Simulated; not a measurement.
# BaLa2CoO5, a composed functional: a self-consistent calculation at fixed positions

Program: an electronic-structure code (development build), plane waves with its own PAW datasets. The cell is a known structure type with other elements put in, at an estimated volume. It was generated, and needn't be a real material.

## Input

Lengths are in Å, energies in eV and positions fractional. Keys for the starting density, mixing and convergence are left out.

```yaml
crystal:
  lattice:
    - [0.0, 6.01220339, 0.0]
    - [3.89073893, 0.0, 0.0]
    - [1.94536997, 3.0061017, -5.95020596]
  atoms:
    - { symbol: Ba, position: [0.0, 0.0, 0.0] }
    - { symbol: La, position: [0.7038, 0.2038, 0.5924] }
    - { symbol: La, position: [0.2962, 0.7962, 0.4076] }
    - { symbol: Co, position: [0.5, 0.5, 0.0] }
    - { symbol: O, position: [0.5, 0.0, 0.0] }
    - { symbol: O, position: [0.107, 0.348, 0.304] }
    - { symbol: O, position: [0.589, 0.348, 0.304] }
    - { symbol: O, position: [0.893, 0.652, 0.696] }
    - { symbol: O, position: [0.411, 0.652, 0.696] }
kpoints:
  mp_grid: { grid: [4, 5, 3], shift: [0.0, 0.5, 0.0] }
magnetization:
  spin_polarized: false
scf:
  occupations: { method: gaussian, width: 0.019 }
  lower_state_search: "off"
hamiltonian:
  pseudopotentials: { kind: paw }
  xc: { exchange: r2scan, correlation: pbe }
basis:
  ecutwfc: 500
```

## Result

- Free energy: -26477.8075 eV per cell, -2941.9786 eV per atom (its zero depends on the PAW datasets)
- Energy extrapolated to zero smearing: -26477.8063 eV per cell
- Valence electrons: 79
- k-points at the start of the run: 31
- Spin: not polarised

Electrons near each atom are the smooth valence density's integral over a sphere (radii in Å: Ba 1.40, La 1.40, Co 1.39, O 0.95). The spheres may overlap, only waves up to 11 Å⁻¹ are summed, and the values aren't ionic charges.

| Atom | Electrons |
|---|---|
| Ba 1 | 7.32 |
| La 2 | 8.36 |
| La 3 | 8.36 |
| Co 4 | 16.63 |
| O 5 | 5.78 |
| O 6 | 5.69 |
| O 7 | 5.69 |
| O 8 | 5.69 |
| O 9 | 5.69 |

Long-wave Fourier components of the smooth valence density, as its integral over the cell times exp(-iG·r), in electrons:

| h k l | d, Å | Re | Im |
|---|---|---|---|
| 0 0 1 | 5.950 | 7.14 | 0.00 |
| 1 0 0 | 5.366 | -19.3 | 0.00 |
| 1 0 1 | 5.366 | -19.3 | 0.00 |
| 0 1 0 | 3.698 | -12.6 | 0.00 |
| 0 1 1 | 3.698 | -12.6 | 0.00 |
| 1 0 2 | 3.311 | -5.56 | 0.00 |
| 1 0 -1 | 3.311 | -5.56 | 0.00 |
| 1 -1 0 | 3.266 | 3.78 | 0.00 |
| 1 1 1 | 3.266 | 3.78 | 0.00 |
| 2 0 1 | 3.006 | 10.3 | 0.00 |
| 0 0 2 | 2.975 | 9.36 | 0.00 |
| 1 -1 1 | 2.863 | 16.9 | 0.00 |
| 1 -1 -1 | 2.863 | 16.9 | 0.00 |
| 1 1 0 | 2.863 | 16.9 | 0.00 |

This state isn't known to be the ground state.
